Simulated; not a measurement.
# Ce2Os4, r2SCAN: a self-consistent calculation at fixed positions

Program: an electronic-structure code (development build), plane waves with its own PAW datasets. The cell matches entry 1524182 of the Crystallography Open Database, at 1.020 times its volume per atom.

## Input

Lengths are in Å, energies in eV and positions fractional. Keys for the starting density, mixing and convergence are left out.

```yaml
crystal:
  lattice:
    - [0.0, 3.812985, 3.812985]
    - [3.812985, 0.0, 3.812985]
    - [3.812985, 3.812985, 0.0]
  atoms:
    - { symbol: Ce, position: [0.0, 0.0, 0.0] }
    - { symbol: Ce, position: [0.25, 0.25, 0.25] }
    - { symbol: Os, position: [0.625, 0.625, 0.625] }
    - { symbol: Os, position: [0.125, 0.625, 0.625] }
    - { symbol: Os, position: [0.625, 0.625, 0.125] }
    - { symbol: Os, position: [0.625, 0.125, 0.625] }
kpoints:
  mp_grid: { grid: [4, 4, 4], shift: [0.0, 0.0, 0.0] }
magnetization:
  spin_polarized: false
scf:
  occupations: { method: fermi_dirac }
  lower_state_search: standard
hamiltonian:
  pseudopotentials: { kind: paw }
  xc: r2scan
basis:
  ecutwfc: 500
```

## Result

- Free energy: -58771.3960 eV per cell, -9795.2327 eV per atom (its zero depends on the PAW datasets)
- Energy extrapolated to zero smearing: -58771.2738 eV per cell
- Valence electrons: 88
- k-points at the start of the run: 8
- Spin: not polarised

Electrons near each atom are the smooth valence density's integral over a sphere (radii in Å: Ce 1.40, Os 1.40). The spheres may overlap, only waves up to 11 Å⁻¹ are summed, and the values aren't ionic charges.

| Atom | Electrons |
|---|---|
| Ce 1 | 9.46 |
| Ce 2 | 9.46 |
| Os 3 | 15.00 |
| Os 4 | 15.00 |
| Os 5 | 15.00 |
| Os 6 | 15.00 |

Long-wave Fourier components of the smooth valence density, as its integral over the cell times exp(-iG·r), in electrons:

| h k l | d, Å | Re | Im |
|---|---|---|---|
| 0 0 1 | 4.403 | -9.77 | 9.77 |
| 0 1 0 | 4.403 | -9.77 | 9.77 |
| 1 0 0 | 4.403 | -9.77 | 9.77 |
| 1 1 1 | 4.403 | -9.77 | -9.77 |
| 0 1 -1 | 2.696 | 7.17 | 0.00 |
| 1 0 -1 | 2.696 | 7.17 | 0.00 |
| 1 1 2 | 2.696 | 7.17 | 0.00 |
| 1 -1 0 | 2.696 | 7.17 | 0.00 |
| 1 2 1 | 2.696 | 7.17 | 0.00 |
| 2 1 1 | 2.696 | 7.17 | 0.00 |
| 0 1 2 | 2.299 | 11.6 | 11.6 |
| 0 2 1 | 2.299 | 11.6 | 11.6 |
| 1 0 2 | 2.299 | 11.6 | 11.6 |
| 1 1 -1 | 2.299 | 11.6 | -11.6 |

This state isn't known to be the ground state.
